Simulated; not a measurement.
# TlClPd3Nd, r2SCAN: a self-consistent calculation at fixed positions

Program: an electronic-structure code (development build), plane waves with its own PAW datasets. The cell is a stack of two films. It was generated, and needn't be a real material.

## Input

Lengths are in Å, energies in eV and positions fractional. Keys for the starting density, mixing and convergence are left out.

```yaml
crystal:
  lattice:
    - [3.858122, 0.002653, 0.000616]
    - [0.002653, 3.862638, -0.003722]
    - [0.00138, -0.008342, 8.642489]
  atoms:
    - { symbol: Tl, position: [0.022843, 0.597066, 0.099914] }
    - { symbol: Cl, position: [0.516884, 0.10773, 0.298869] }
    - { symbol: Pd, position: [0.177042, 0.362068, 0.823907] }
    - { symbol: Pd, position: [0.677078, 0.872921, 0.814213] }
    - { symbol: Pd, position: [0.676805, 0.359616, 0.565657] }
    - { symbol: Nd, position: [0.173501, 0.884015, 0.569599] }
kpoints:
  mp_grid: { grid: [5, 5, 2], shift: [0.0, 0.5, 0.5] }
magnetization:
  spin_polarized: false
scf:
  occupations: { method: fermi_dirac, width: 0.0133 }
  lower_state_search: standard
hamiltonian:
  pseudopotentials: { kind: paw }
  xc: r2scan
total_charge: 1
basis:
  ecutwfc: 500
```

## Result

- Free energy: -40858.1512 eV per cell, -6809.6919 eV per atom (its zero depends on the PAW datasets)
- Valence electrons: 87
- Spin: not polarised

Electrons near each atom are the smooth valence density's integral over a sphere (radii in Å: Tl 1.40, Cl 1.28, Pd 1.40, Nd 1.40). The spheres may overlap, only waves up to 11 Å⁻¹ are summed, and the values aren't ionic charges.

| Atom | Electrons |
|---|---|
| Tl 1 | 11.14 |
| Cl 2 | 6.16 |
| Pd 3 | 17.31 |
| Pd 4 | 17.26 |
| Pd 5 | 17.41 |
| Nd 6 | 11.67 |

Long-wave Fourier components of the smooth valence density, as its integral over the cell times exp(-iG·r), in electrons:

| h k l | d, Å | Re | Im |
|---|---|---|---|
| 0 0 1 | 8.643 | -4.93 | 29.9 |
| 0 0 2 | 4.321 | -4.32 | -1.74 |
| 0 1 0 | 3.863 | -5.16 | -3.56 |
| 1 0 0 | 3.858 | 1.74 | 4.03 |
| 0 1 -1 | 3.529 | -6.58 | 7.61 |
| 0 1 1 | 3.524 | -1.97 | 8.92 |
| 1 0 1 | 3.523 | 7.77 | -7.70 |
| 1 0 -1 | 3.523 | 12.4 | -4.60 |
| 0 1 -2 | 2.883 | -9.40 | -9.07 |
| 0 0 3 | 2.881 | -26.1 | 6.43 |
| 1 0 2 | 2.878 | 6.53 | -4.43 |
| 1 0 -2 | 2.877 | 0.66 | 8.06 |
| 0 1 2 | 2.877 | -4.15 | 7.29 |
| 1 1 0 | 2.732 | -11.6 | 7.83 |

This state isn't known to be the ground state.
